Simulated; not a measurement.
# I6Sn2Cs2, r2SCAN: a self-consistent calculation at fixed positions

Program: an electronic-structure code (development build), plane waves with its own PAW datasets. The cell is a slab in vacuum. It was generated, and needn't be a real material.

## Input

Lengths are in Å, energies in eV and positions fractional. Keys for the starting density, mixing and convergence are left out.

```yaml
crystal:
  lattice:
    - [12.520973, 0.0, 0.0]
    - [-0.02652, 6.284496, 0.0]
    - [0.0, 0.0, 20.55955215]
  atoms:
    - { symbol: I, position: [0.617493, 0.012334, 0.55209028] }
    - { symbol: I, position: [0.127989, 0.975031, 0.55852548] }
    - { symbol: I, position: [0.882194, 0.483068, 0.58656687] }
    - { symbol: I, position: [0.66678, 0.51467, 0.41343313] }
    - { symbol: I, position: [0.407267, 0.524412, 0.54969954] }
    - { symbol: I, position: [0.119505, 0.52803, 0.41444751] }
    - { symbol: Sn, position: [0.673816, 0.535225, 0.58389466] }
    - { symbol: Sn, position: [0.143841, 0.521716, 0.56893356] }
    - { symbol: Cs, position: [0.891984, 0.992854, 0.41739225] }
    - { symbol: Cs, position: [0.384066, 0.07361, 0.42430229] }
kpoints:
  mp_grid: { grid: [2, 3, 1], shift: [0.5, 0.0, 0.0] }
magnetization:
  spin_polarized: false
scf:
  occupations: { method: fermi_dirac }
  lower_state_search: "off"
hamiltonian:
  pseudopotentials: { kind: paw }
  xc: r2scan
efield:
  axis: 3
  dipole_correction: true
basis:
  ecutwfc: 500
```

## Result

- Free energy: -68625.7937 eV per cell, -6862.5794 eV per atom (its zero depends on the PAW datasets)
- Energy extrapolated to zero smearing: -68625.7937 eV per cell
- Valence electrons: 148
- k-points at the start of the run: 3
- Spin: not polarised

Electrons near each atom are the smooth valence density's integral over a sphere (radii in Å: I 1.40, Sn 1.40, Cs 1.40). The spheres may overlap, only waves up to 11 Å⁻¹ are summed, and the values aren't ionic charges.

| Atom | Electrons |
|---|---|
| I 1 | 15.07 |
| I 2 | 15.11 |
| I 3 | 15.16 |
| I 4 | 15.07 |
| I 5 | 15.07 |
| I 6 | 15.08 |
| Sn 7 | 12.00 |
| Sn 8 | 11.93 |
| Cs 9 | 6.66 |
| Cs 10 | 6.66 |

Long-wave Fourier components of the smooth valence density, as its integral over the cell times exp(-iG·r), in electrons:

| h k l | d, Å | Re | Im |
|---|---|---|---|
| 0 0 1 | 20.560 | -131 | 12.5 |
| 1 0 0 | 12.521 | 3.69 | 5.40 |
| 1 0 1 | 10.694 | -3.87 | -2.89 |
| 1 0 -1 | 10.694 | 0.14 | -3.50 |
| 0 0 2 | 10.280 | 84.6 | -24.0 |
| 1 0 2 | 7.945 | -0.14 | -2.28 |
| 1 0 -2 | 7.945 | -5.35 | -2.26 |
| 0 0 3 | 6.853 | -26.2 | 33.2 |
| 0 1 0 | 6.285 | -40.4 | 7.43 |
| 2 0 0 | 6.260 | -5.84 | -37.3 |
| 1 0 3 | 6.012 | 6.94 | 7.04 |
| 1 0 -3 | 6.012 | 9.16 | 9.44 |
| 0 1 1 | 6.010 | 32.2 | -9.79 |
| 0 1 -1 | 6.010 | 35.0 | -3.44 |

This state isn't known to be the ground state.
